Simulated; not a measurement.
# Ga4Au4Ca3, a composed functional: a self-consistent calculation at fixed positions

Program: an electronic-structure code (development build), plane waves with its own PAW datasets. The cell is a crystal's, with a point defect. It was generated, and needn't be a real material.

## Input

Lengths are in Å, energies in eV and positions fractional. Keys for the starting density, mixing and convergence are left out.

```yaml
crystal:
  lattice:
    - [7.082187, 0.002178, 0.012223]
    - [0.001358, 4.440435, 0.013518]
    - [0.01298, 0.023015, 7.551546]
  atoms:
    - { symbol: Ga, position: [0.174362, 0.244228, 0.071994] }
    - { symbol: Ga, position: [0.326719, 0.755086, 0.57769] }
    - { symbol: Ga, position: [0.680852, 0.255105, 0.417244] }
    - { symbol: Ga, position: [0.81769, 0.758719, 0.916619] }
    - { symbol: Au, position: [0.288994, 0.244797, 0.411646] }
    - { symbol: Au, position: [0.209166, 0.753837, 0.908302] }
    - { symbol: Au, position: [0.789741, 0.257878, 0.096908] }
    - { symbol: Au, position: [0.705221, 0.757934, 0.590366] }
    - { symbol: Ca, position: [0.996265, 0.249764, 0.696871] }
    - { symbol: Ca, position: [0.508054, 0.272287, 0.795685] }
    - { symbol: Ca, position: [0.992403, 0.744281, 0.298577] }
kpoints:
  mp_grid: { grid: [3, 4, 3], shift: [0.0, 0.5, 0.5] }
magnetization:
  spin_polarized: false
scf:
  occupations: { method: fermi_dirac }
  lower_state_search: "off"
hamiltonian:
  pseudopotentials: { kind: paw }
  xc:
    exchange: { pbe: { weight: 1.0, kappa: 1.174, mu: 0.1252 } }
    correlation: pbe
basis:
  ecutwfc: 420
```

## Result

- Free energy: -72329.2613 eV per cell, -6575.3874 eV per atom (its zero depends on the PAW datasets)
- Energy extrapolated to zero smearing: -72329.1795 eV per cell
- Valence electrons: 158
- k-points at the start of the run: 18
- Spin: not polarised

Electrons near each atom are the smooth valence density's integral over a sphere (radii in Å: Ga 1.40, Au 1.40, Ca 1.40). The spheres may overlap, only waves up to 11 Å⁻¹ are summed, and the values aren't ionic charges.

| Atom | Electrons |
|---|---|
| Ga 1 | 12.10 |
| Ga 2 | 12.13 |
| Ga 3 | 12.10 |
| Ga 4 | 12.09 |
| Au 5 | 17.92 |
| Au 6 | 17.97 |
| Au 7 | 17.97 |
| Au 8 | 18.03 |
| Ca 9 | 8.55 |
| Ca 10 | 8.55 |
| Ca 11 | 8.54 |

Long-wave Fourier components of the smooth valence density, as its integral over the cell times exp(-iG·r), in electrons:

| h k l | d, Å | Re | Im |
|---|---|---|---|
| 0 0 1 | 7.551 | -3.47 | 8.52 |
| 1 0 0 | 7.082 | 8.16 | 1.44 |
| 1 0 1 | 5.175 | 24.8 | -8.21 |
| 1 0 -1 | 5.157 | 23.0 | 7.66 |
| 0 1 0 | 4.440 | 0.57 | -7.18 |
| 0 1 1 | 3.838 | -31.4 | -1.31 |
| 0 1 -1 | 3.817 | 30.0 | -2.27 |
| 0 0 2 | 3.776 | 28.1 | 3.86 |
| 1 1 0 | 3.763 | 0.90 | 3.92 |
| 1 -1 0 | 3.761 | 0.50 | -6.38 |
| 2 0 0 | 3.541 | -51.5 | -0.77 |
| 1 1 1 | 3.377 | 17.0 | 2.29 |
| 1 -1 -1 | 3.371 | -3.59 | -4.27 |
| 1 -1 1 | 3.362 | -17.5 | -0.83 |

This state isn't known to be the ground state.
